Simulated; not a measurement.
# SH2, PBE: a self-consistent calculation at fixed positions

Program: an electronic-structure code (development build), plane waves with its own PAW datasets. The system is an isolated atom, molecule or cluster in a periodic box.

## Input

Lengths are in Å, energies in eV and positions fractional. Keys for the starting density, mixing and convergence are left out.

```yaml
crystal:
  lattice:
    - [12.606564, 0.0, 0.0]
    - [0.0, 13.532751, 0.0]
    - [0.0, 0.0, 13.089564]
  atoms:
    - { symbol: S, position: [0.488276307, 0.539028527, 0.45332684] }
    - { symbol: H, position: [0.47069534, 0.43848076, 0.471873847] }
    - { symbol: H, position: [0.52930466, 0.56151924, 0.54667316] }
kpoints:
  mp_grid: { grid: [1, 1, 1], shift: [0.0, 0.0, 0.0] }
magnetization:
  spin_polarized: false
scf:
  occupations: { method: fermi_dirac }
  lower_state_search: "off"
hamiltonian:
  pseudopotentials: { kind: paw }
  xc: pbe
basis:
  ecutwfc: 420
```

## Result

- Free energy: -934.0449 eV per cell, -311.3483 eV per atom (its zero depends on the PAW datasets)
- Energy extrapolated to zero smearing: -934.0449 eV per cell
- Valence electrons: 8
- k-points at the start of the run: 1
- Spin: not polarised

Electrons near each atom are the smooth valence density's integral over a sphere (radii in Å: S 1.32, H 0.66). The spheres may overlap, only waves up to 11 Å⁻¹ are summed, and the values aren't ionic charges.

| Atom | Electrons |
|---|---|
| S 1 | 5.55 |
| H 2 | 0.70 |
| H 3 | 0.74 |

Long-wave Fourier components of the smooth valence density, as its integral over the cell times exp(-iG·r), in electrons:

| h k l | d, Å | Re | Im |
|---|---|---|---|
| 0 1 0 | 13.533 | -7.41 | 1.45 |
| 0 0 1 | 13.090 | -7.38 | -1.62 |
| 1 0 0 | 12.607 | -7.57 | -0.43 |
| 0 1 1 | 9.409 | 7.10 | 0.19 |
| 0 1 -1 | 9.409 | 6.57 | -2.82 |
| 1 1 0 | 9.224 | 7.03 | -0.97 |
| 1 -1 0 | 9.224 | 7.00 | 1.76 |
| 1 0 1 | 9.080 | 6.83 | 1.93 |
| 1 0 -1 | 9.080 | 7.14 | -1.12 |
| 1 1 1 | 7.540 | -6.59 | -0.59 |
| 1 1 -1 | 7.540 | -6.38 | 2.32 |
| 1 -1 1 | 7.540 | -6.08 | -3.00 |
| 1 -1 -1 | 7.540 | -6.85 | -0.23 |
| 0 2 0 | 6.766 | 5.85 | -2.48 |

This state isn't known to be the ground state.
